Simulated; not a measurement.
# Rh3Be, PBE: a self-consistent calculation at fixed positions

Program: an electronic-structure code (development build), plane waves with its own PAW datasets. The cell is a known structure type with other elements put in, at an estimated volume. It was generated, and needn't be a real material.

## Input

Lengths are in Å, energies in eV and positions fractional. Keys for the starting density, mixing and convergence are left out.

```yaml
crystal:
  lattice:
    - [3.668388, 0.0, 0.0]
    - [0.0, 3.668388, 0.0]
    - [0.0, 0.0, 3.668388]
  atoms:
    - { symbol: Rh, position: [0.0, 0.5, 0.5] }
    - { symbol: Rh, position: [0.5, 0.0, 0.5] }
    - { symbol: Rh, position: [0.5, 0.5, 0.0] }
    - { symbol: Be, position: [0.0, 0.0, 0.0] }
kpoints:
  mp_grid: { grid: [5, 5, 5], shift: [0.5, 0.5, 0.5] }
magnetization:
  spin_polarized: false
scf:
  occupations: { method: fermi_dirac }
  lower_state_search: "off"
hamiltonian:
  pseudopotentials: { kind: paw }
  xc: pbe
basis:
  ecutwfc: 420
```

## Result

- Free energy: -19301.7458 eV per cell, -4825.4365 eV per atom (its zero depends on the PAW datasets)
- Energy extrapolated to zero smearing: -19301.6898 eV per cell
- Valence electrons: 53
- k-points at the start of the run: 10
- Spin: not polarised

Electrons near each atom are the smooth valence density's integral over a sphere (radii in Å: Rh 1.40, Be 1.31). The spheres may overlap, only waves up to 11 Å⁻¹ are summed, and the values aren't ionic charges.

| Atom | Electrons |
|---|---|
| Rh 1 | 16.59 |
| Rh 2 | 16.59 |
| Rh 3 | 16.59 |
| Be 4 | 2.02 |

Long-wave Fourier components of the smooth valence density, as its integral over the cell times exp(-iG·r), in electrons:

| h k l | d, Å | Re | Im |
|---|---|---|---|
| 0 0 1 | 3.668 | -11.5 | 0.00 |
| 0 1 0 | 3.668 | -11.5 | 0.00 |
| 1 0 0 | 3.668 | -11.5 | 0.00 |
| 0 1 1 | 2.594 | -8.99 | 0.00 |
| 0 1 -1 | 2.594 | -8.99 | 0.00 |
| 1 0 1 | 2.594 | -8.99 | 0.00 |
| 1 0 -1 | 2.594 | -8.99 | 0.00 |
| 1 1 0 | 2.594 | -8.99 | 0.00 |
| 1 -1 0 | 2.594 | -8.99 | 0.00 |
| 1 1 1 | 2.118 | 21.8 | 0.00 |
| 1 1 -1 | 2.118 | 21.8 | 0.00 |
| 1 -1 1 | 2.118 | 21.8 | 0.00 |
| 1 -1 -1 | 2.118 | 21.8 | 0.00 |
| 0 0 2 | 1.834 | 17.3 | 0.00 |

This state isn't known to be the ground state.
